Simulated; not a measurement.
# YLa2Si2, BLYP: a self-consistent calculation at fixed positions

Program: an electronic-structure code (development build), plane waves with its own PAW datasets. The cell is a slab in vacuum. It was generated, and needn't be a real material.

## Input

Lengths are in Å, energies in eV and positions fractional. Keys for the starting density, mixing and convergence are left out.

```yaml
crystal:
  lattice:
    - [6.265135, 0.0, 0.0]
    - [-1.415392, 4.354354, 0.0]
    - [0.0, 0.0, 20.98764231]
  atoms:
    - { symbol: "Y", position: [0.89587, 0.928684, 0.45322634] }
    - { symbol: La, position: [0.508516, 0.28288, 0.40500023] }
    - { symbol: La, position: [0.31738, 0.66533, 0.50108106] }
    - { symbol: Si, position: [0.942058, 0.48861, 0.59499977] }
    - { symbol: Si, position: [0.489474, 0.22987, 0.52834939] }
kpoints:
  mp_grid: { grid: [3, 4, 1], shift: [0.5, 0.5, 0.0] }
magnetization:
  spin_polarized: false
scf:
  occupations: { method: fermi_dirac }
  lower_state_search: "off"
hamiltonian:
  pseudopotentials: { kind: paw }
  xc: blyp
efield:
  axis: 3
  dipole_correction: true
basis:
  ecutwfc: 420
```

## Result

- Free energy: -17673.1861 eV per cell, -3534.6372 eV per atom (its zero depends on the PAW datasets)
- Energy extrapolated to zero smearing: -17673.0738 eV per cell
- Valence electrons: 41
- k-points at the start of the run: 6
- Spin: not polarised

Electrons near each atom are the smooth valence density's integral over a sphere (radii in Å: Y 1.40, La 1.40, Si 1.40). The spheres may overlap, only waves up to 11 Å⁻¹ are summed, and the values aren't ionic charges.

| Atom | Electrons |
|---|---|
| Y 1 | 8.81 |
| La 2 | 8.41 |
| La 3 | 8.56 |
| Si 4 | 2.71 |
| Si 5 | 3.53 |

Long-wave Fourier components of the smooth valence density, as its integral over the cell times exp(-iG·r), in electrons:

| h k l | d, Å | Re | Im |
|---|---|---|---|
| 0 0 1 | 20.988 | -37.0 | -6.14 |
| 0 0 2 | 10.494 | 26.9 | 10.1 |
| 0 0 3 | 6.996 | -15.0 | -11.0 |
| 1 0 0 | 5.958 | -4.97 | -0.97 |
| 1 0 1 | 5.732 | 5.43 | 4.78 |
| 1 0 -1 | 5.732 | 2.94 | -1.98 |
| 0 0 4 | 5.247 | 5.53 | 9.21 |
| 1 0 2 | 5.181 | -4.65 | -7.09 |
| 1 0 -2 | 5.181 | 0.13 | 2.14 |
| 1 0 3 | 4.536 | 3.45 | 6.61 |
| 1 0 -3 | 4.536 | -3.13 | 0.79 |
| 0 1 0 | 4.354 | 0.07 | 0.06 |
| 0 1 1 | 4.264 | -2.44 | -3.25 |
| 0 1 -1 | 4.264 | 1.61 | 1.16 |

This state isn't known to be the ground state.
